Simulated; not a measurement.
# Ti4Sn2, PBE: a self-consistent calculation at fixed positions

Program: an electronic-structure code (development build), plane waves with its own PAW datasets. The cell is strained, with displaced atoms. It was generated, and needn't be a real material.

## Input

Lengths are in Å, energies in eV and positions fractional. Keys for the starting density, mixing and convergence are left out.

```yaml
crystal:
  lattice:
    - [4.899134, 0.012741, 0.049503]
    - [-2.438533, 4.027665, -0.105511]
    - [0.060642, -0.114236, 5.821099]
  atoms:
    - { symbol: Ti, position: [0.328211, 0.661836, 0.751577] }
    - { symbol: Ti, position: [0.639716, 0.330986, 0.259007] }
    - { symbol: Sn, position: [0.32639, 0.660813, 0.232008] }
    - { symbol: Sn, position: [0.690556, 0.331321, 0.764343] }
    - { symbol: Ti, position: [0.041332, 0.010539, 0.97157] }
    - { symbol: Ti, position: [0.026719, 0.04982, 0.491986] }
kpoints:
  mp_grid: { grid: [4, 5, 3], shift: [0.0, 0.5, 0.0] }
magnetization:
  spin_polarized: false
scf:
  occupations: { method: fermi_dirac, width: 0.0348 }
  lower_state_search: "off"
hamiltonian:
  pseudopotentials: { kind: paw }
  xc: pbe
basis:
  ecutwfc: 420
```

## Result

- Free energy: -22048.5218 eV per cell, -3674.7536 eV per atom (its zero depends on the PAW datasets)
- Energy extrapolated to zero smearing: -22048.5164 eV per cell
- Valence electrons: 76
- k-points at the start of the run: 31
- Spin: not polarised

Electrons near each atom are the smooth valence density's integral over a sphere (radii in Å: Ti 1.40, Sn 1.40). The spheres may overlap, only waves up to 11 Å⁻¹ are summed, and the values aren't ionic charges.

| Atom | Electrons |
|---|---|
| Ti 1 | 10.94 |
| Ti 2 | 10.88 |
| Sn 3 | 12.50 |
| Sn 4 | 12.52 |
| Ti 5 | 10.82 |
| Ti 6 | 10.78 |

Long-wave Fourier components of the smooth valence density, as its integral over the cell times exp(-iG·r), in electrons:

| h k l | d, Å | Re | Im |
|---|---|---|---|
| 0 0 1 | 5.817 | 1.77 | 1.38 |
| 1 0 0 | 4.197 | -0.89 | -4.52 |
| 1 -1 0 | 4.175 | -1.68 | -0.13 |
| 0 1 0 | 4.032 | -1.98 | -3.85 |
| 1 -1 1 | 3.455 | -0.43 | -3.31 |
| 1 0 -1 | 3.409 | 2.07 | -4.51 |
| 1 0 1 | 3.399 | -3.62 | 1.96 |
| 0 1 -1 | 3.377 | -2.12 | 1.51 |
| 1 -1 -1 | 3.332 | -1.72 | -0.64 |
| 0 1 1 | 3.254 | 1.10 | 3.55 |
| 0 0 2 | 2.908 | -16.3 | 3.82 |
| 2 -1 0 | 2.449 | 36.2 | -2.41 |
| 1 -1 2 | 2.430 | 27.0 | 1.98 |
| 0 1 -2 | 2.404 | 20.6 | -4.33 |

This state isn't known to be the ground state.
